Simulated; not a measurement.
# Cs2Se6Y2Cd2, r2SCAN: a self-consistent calculation at fixed positions

Program: an electronic-structure code (development build), plane waves with its own PAW datasets. The cell is a known structure type with other elements put in, at an estimated volume. It was generated, and needn't be a real material.

## Input

Lengths are in Å, energies in eV and positions fractional. Keys for the starting density, mixing and convergence are left out.

```yaml
crystal:
  lattice:
    - [4.280456, 0.0, 0.0]
    - [2.140228, -8.173739, 0.0]
    - [0.0, 0.0, -11.296708]
  atoms:
    - { symbol: Cs, position: [0.74095, 0.5181, 0.75] }
    - { symbol: Cs, position: [0.25905, 0.4819, 0.25] }
    - { symbol: Se, position: [0.3813, 0.2374, 0.9422] }
    - { symbol: Se, position: [0.6187, 0.7626, 0.4422] }
    - { symbol: Se, position: [0.6187, 0.7626, 0.0578] }
    - { symbol: Se, position: [0.3813, 0.2374, 0.5578] }
    - { symbol: "Y", position: [0.0, 0.0, 0.0] }
    - { symbol: "Y", position: [0.0, 0.0, 0.5] }
    - { symbol: Se, position: [0.05435, 0.8913, 0.75] }
    - { symbol: Se, position: [0.94565, 0.1087, 0.25] }
    - { symbol: Cd, position: [0.45945, 0.0811, 0.75] }
    - { symbol: Cd, position: [0.54055, 0.9189, 0.25] }
kpoints:
  mp_grid: { grid: [4, 3, 2], shift: [0.5, 0.5, 0.5] }
magnetization:
  spin_polarized: false
scf:
  occupations: { method: fermi_dirac }
  lower_state_search: "off"
hamiltonian:
  pseudopotentials: { kind: paw }
  xc: r2scan
basis:
  ecutwfc: 500
```

## Result

- Free energy: -68515.5740 eV per cell, -5709.6312 eV per atom (its zero depends on the PAW datasets)
- Energy extrapolated to zero smearing: -68515.5740 eV per cell
- Valence electrons: 176
- k-points at the start of the run: 6
- Spin: not polarised

Electrons near each atom are the smooth valence density's integral over a sphere (radii in Å: Cs 1.40, Se 1.40, Y 1.40, Cd 1.40). The spheres may overlap, only waves up to 11 Å⁻¹ are summed, and the values aren't ionic charges.

| Atom | Electrons |
|---|---|
| Cs 1 | 6.68 |
| Cs 2 | 6.68 |
| Se 3 | 15.12 |
| Se 4 | 15.12 |
| Se 5 | 15.12 |
| Se 6 | 15.12 |
| Y 7 | 8.65 |
| Y 8 | 8.65 |
| Se 9 | 15.15 |
| Se 10 | 15.15 |
| Cd 11 | 18.89 |
| Cd 12 | 18.89 |

Long-wave Fourier components of the smooth valence density, as its integral over the cell times exp(-iG·r), in electrons:

| h k l | d, Å | Re | Im |
|---|---|---|---|
| 0 1 0 | 8.174 | 65.2 | 0.00 |
| 0 1 1 | 6.622 | 18.5 | 0.00 |
| 0 1 -1 | 6.622 | -18.5 | 0.00 |
| 0 0 2 | 5.648 | -16.6 | 0.00 |
| 0 1 2 | 4.647 | -21.0 | 0.00 |
| 0 1 -2 | 4.647 | -21.0 | 0.00 |
| 1 0 0 | 4.141 | -31.2 | 0.00 |
| 1 1 0 | 4.141 | -31.2 | 0.00 |
| 0 2 0 | 4.087 | -6.25 | 0.00 |
| 1 0 1 | 3.888 | 19.5 | 0.00 |
| 1 0 -1 | 3.888 | -19.5 | 0.00 |
| 1 1 1 | 3.888 | -19.5 | 0.00 |
| 1 1 -1 | 3.888 | 19.5 | 0.00 |
| 0 2 1 | 3.843 | 6.45 | 0.00 |

This state isn't known to be the ground state.
